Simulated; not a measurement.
# Cl6Ti2Cs2, r2SCANh: a self-consistent calculation at fixed positions

Program: an electronic-structure code (development build), plane waves with its own PAW datasets. The cell is a known structure type with other elements put in, then strained and with its atoms displaced. It was generated, and needn't be a real material.

## Input

Lengths are in Å, energies in eV and positions fractional. Keys for the starting density, mixing and convergence are left out.

```yaml
crystal:
  lattice:
    - [3.643695, 6.332094, -0.054187]
    - [-3.705983, 6.368057, -0.013375]
    - [-0.033888, -0.032389, 6.109884]
  atoms:
    - { symbol: Cl, position: [0.18611, 0.153319, 0.252713] }
    - { symbol: Cl, position: [0.822866, 0.341441, 0.740237] }
    - { symbol: Cl, position: [0.67548, 0.18317, 0.263349] }
    - { symbol: Cl, position: [0.842106, 0.857069, 0.734476] }
    - { symbol: Cl, position: [0.169087, 0.671831, 0.236137] }
    - { symbol: Cl, position: [0.320596, 0.831512, 0.762109] }
    - { symbol: Ti, position: [0.017327, 0.021757, 0.988138] }
    - { symbol: Ti, position: [0.9975, 0.015016, 0.473368] }
    - { symbol: Cs, position: [0.340915, 0.315127, 0.77304] }
    - { symbol: Cs, position: [0.677392, 0.65366, 0.248141] }
kpoints:
  mp_grid: { grid: [2, 2, 2], shift: [0, 0, 0] }
magnetization:
  spin_polarized: false
scf:
  occupations: { method: fermi_dirac }
hamiltonian:
  pseudopotentials: { kind: paw }
  xc: r2scanh
basis:
  ecutwfc: 500
```

## Result

The hybrid ran on the mesh above. Its free energy and density were then corrected to a 3×3×3 mesh, by adding the change that an r2SCAN run showed between the two meshes.

- Free energy: -22899.1024 eV per cell, -2289.9102 eV per atom (its zero depends on the PAW datasets)
- Valence electrons: 84
- k-points at the start of the run: 8
- Spin: not polarised

Electrons near each atom are the smooth valence density's integral over a sphere (radii in Å: Cl 1.28, Ti 1.40, Cs 1.40). The spheres may overlap, only waves up to 11 Å⁻¹ are summed, and the values aren't ionic charges.

| Atom | Electrons |
|---|---|
| Cl 1 | 6.28 |
| Cl 2 | 6.26 |
| Cl 3 | 6.28 |
| Cl 4 | 6.26 |
| Cl 5 | 6.24 |
| Cl 6 | 6.28 |
| Ti 7 | 10.72 |
| Ti 8 | 10.74 |
| Cs 9 | 6.68 |
| Cs 10 | 6.68 |

Long-wave Fourier components of the smooth valence density, as its integral over the cell times exp(-iG·r), in electrons:

| h k l | d, Å | Re | Im |
|---|---|---|---|
| 0 1 0 | 6.388 | 20.6 | -3.23 |
| 1 1 0 | 6.350 | 22.0 | -3.29 |
| 1 0 0 | 6.334 | 20.1 | -1.01 |
| 0 0 1 | 6.109 | 0.57 | -1.01 |
| 1 0 -1 | 4.430 | -0.74 | -2.83 |
| 1 1 -1 | 4.426 | 0.56 | -0.83 |
| 0 1 1 | 4.425 | -0.28 | 0.46 |
| 0 1 -1 | 4.406 | -1.00 | -0.33 |
| 1 1 1 | 4.379 | -1.27 | -1.89 |
| 1 0 1 | 4.365 | -0.45 | -4.12 |
| 1 2 0 | 3.684 | 15.4 | -2.28 |
| 1 -1 0 | 3.675 | 15.9 | -1.76 |
| 2 1 0 | 3.652 | 15.8 | -1.47 |
| 0 2 0 | 3.194 | 1.03 | -3.38 |

This state isn't known to be the ground state.
